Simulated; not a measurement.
# Al4Tb2Ge2Ni, PBE: a self-consistent calculation at fixed positions

Program: an electronic-structure code (development build), plane waves with its own PAW datasets. The cell is strained, with displaced atoms. It was generated, and needn't be a real material.

## Input

Lengths are in Å, energies in eV and positions fractional. Keys for the starting density, mixing and convergence are left out.

```yaml
crystal:
  lattice:
    - [0.033807, 4.194498, -0.05455]
    - [4.208494, 0.033807, 0.031434]
    - [2.047618, 2.241758, -9.499252]
  atoms:
    - { symbol: Al, position: [0.062981, 0.556713, 0.845194] }
    - { symbol: Al, position: [0.549864, 0.058287, 0.874034] }
    - { symbol: Al, position: [0.916857, 0.419792, 0.137922] }
    - { symbol: Al, position: [0.425215, 0.846472, 0.120212] }
    - { symbol: Tb, position: [0.198348, 0.182855, 0.640766] }
    - { symbol: Tb, position: [0.810767, 0.809391, 0.374357] }
    - { symbol: Ge, position: [0.363725, 0.34759, 0.339742] }
    - { symbol: Ge, position: [0.687416, 0.624618, 0.680263] }
    - { symbol: Ni, position: [0.019827, 0.95883, 0.981665] }
kpoints:
  mp_grid: { grid: [5, 5, 2], shift: [0.0, 0.5, 0.0] }
magnetization:
  spin_polarized: false
scf:
  occupations: { method: fermi_dirac }
  lower_state_search: "off"
hamiltonian:
  pseudopotentials: { kind: paw }
  xc: pbe
basis:
  ecutwfc: 420
```

## Result

- Free energy: -36461.7220 eV per cell, -4051.3024 eV per atom (its zero depends on the PAW datasets)
- Energy extrapolated to zero smearing: -36460.9031 eV per cell
- Valence electrons: 96
- k-points at the start of the run: 26
- Spin: not polarised

Electrons near each atom are the smooth valence density's integral over a sphere (radii in Å: Al 1.40, Tb 1.40, Ge 1.40, Ni 1.38). The spheres may overlap, only waves up to 11 Å⁻¹ are summed, and the values aren't ionic charges.

| Atom | Electrons |
|---|---|
| Al 1 | 2.37 |
| Al 2 | 2.42 |
| Al 3 | 2.17 |
| Al 4 | 2.26 |
| Tb 5 | 17.03 |
| Tb 6 | 16.94 |
| Ge 7 | 13.08 |
| Ge 8 | 13.18 |
| Ni 9 | 18.12 |

Long-wave Fourier components of the smooth valence density, as its integral over the cell times exp(-iG·r), in electrons:

| h k l | d, Å | Re | Im |
|---|---|---|---|
| 0 0 1 | 9.484 | -12.6 | 4.20 |
| 0 0 2 | 4.742 | -0.97 | 5.49 |
| 0 1 0 | 4.121 | 11.1 | 3.37 |
| 1 0 1 | 4.117 | 17.7 | 1.36 |
| 0 1 1 | 4.094 | 18.6 | 5.68 |
| 1 0 0 | 4.071 | 13.4 | -0.38 |
| 1 0 2 | 3.538 | 9.43 | -1.34 |
| 0 1 -1 | 3.528 | 10.4 | 3.53 |
| 0 1 2 | 3.478 | 9.80 | 8.19 |
| 1 0 -1 | 3.452 | 10.7 | -6.06 |
| 0 0 3 | 3.162 | 50.3 | -2.02 |
| 1 1 1 | 2.995 | 53.3 | -1.02 |
| 1 -1 0 | 2.946 | 51.9 | -10.8 |
| 1 1 2 | 2.862 | -13.8 | 8.06 |

This state isn't known to be the ground state.
